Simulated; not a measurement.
# GdS2Na, PBE with spin-orbit coupling: a self-consistent calculation at fixed positions

Program: an electronic-structure code (development build), plane waves with its own PAW datasets. The cell is strained, with displaced atoms. It was generated, and needn't be a real material.

## Input

Lengths are in Å, energies in eV and positions fractional. Keys for the starting density, mixing and convergence are left out.

```yaml
crystal:
  lattice:
    - [3.972974, 0.013854, -0.032939]
    - [-1.974489, 3.473376, 0.001071]
    - [-0.062522, -2.349631, 6.622999]
  atoms:
    - { symbol: Gd, position: [0.002511, 0.99032, 0.013848], spin: 7, spin_axis: [-0.0089, -0.33434, 0.94241] }
    - { symbol: S, position: [0.280102, 0.535138, 0.765553] }
    - { symbol: S, position: [0.763987, 0.507742, 0.210791] }
    - { symbol: Na, position: [0.457284, 0.980497, 0.50492] }
kpoints:
  mp_grid: { grid: [5, 6, 3], shift: [0.0, 0.0, 0.0] }
magnetization:
  noncollinear: true
  spin_orbit: true
scf:
  occupations: { method: gaussian, width: 0.0208 }
hamiltonian:
  pseudopotentials: { kind: paw_fr }
  xc: pbe
basis:
  ecutwfc: 420
```

## Result

- Free energy: -12640.0500 eV per cell, -3160.0125 eV per atom (its zero depends on the PAW datasets)
- Energy extrapolated to zero smearing: -12640.0500 eV per cell
- Valence electrons: 39
- k-points at the start of the run: 90
- Spin: spinor wavefunctions
- Total spin moment of the cell: about (-2.7, 1.6, 6.2) μB

Electrons near each atom are the smooth valence density's integral over a sphere (radii in Å: Gd 1.40, S 1.32, Na 1.40). The spheres may overlap, only waves up to 11 Å⁻¹ are summed, and the values aren't ionic charges. The spin moments are the program's own, under a smooth weight round each atom that overlaps its neighbours', so an atom can show some of a neighbour's spin and they needn't add up to the total.

| Atom | Electrons | Spin moment (x, y, z), μB |
|---|---|---|
| Gd 1 | 15.77 | -2.56, 1.51, 5.88 |
| S 2 | 5.38 | 0.00, 0.00, 0.01 |
| S 3 | 5.49 | -0.01, 0.01, 0.02 |
| Na 4 | 8.27 | 0.00, 0.00, 0.00 |

Long-wave Fourier components of the smooth valence density, as its integral over the cell times exp(-iG·r), in electrons:

| h k l | d, Å | Re | Im |
|---|---|---|---|
| 0 0 1 | 6.612 | 9.09 | -0.90 |
| 0 1 -1 | 3.433 | 3.91 | 0.75 |
| 1 0 0 | 3.398 | 4.39 | -1.97 |
| 1 -1 0 | 3.395 | 4.27 | -1.91 |
| 0 0 2 | 3.306 | 12.1 | -3.28 |
| 1 0 -1 | 3.286 | 11.7 | 4.18 |
| 0 1 0 | 3.275 | 11.8 | 2.39 |
| 1 -1 1 | 3.240 | 11.7 | -1.46 |
| 0 1 -2 | 2.861 | 20.7 | 2.16 |
| 1 -1 -1 | 2.840 | 21.1 | 0.88 |
| 1 0 1 | 2.813 | 20.7 | 0.20 |
| 1 0 -2 | 2.632 | 1.98 | -0.24 |
| 0 1 1 | 2.605 | 1.84 | -0.72 |
| 1 -1 2 | 2.586 | 1.34 | -2.95 |

This state isn't known to be the ground state.
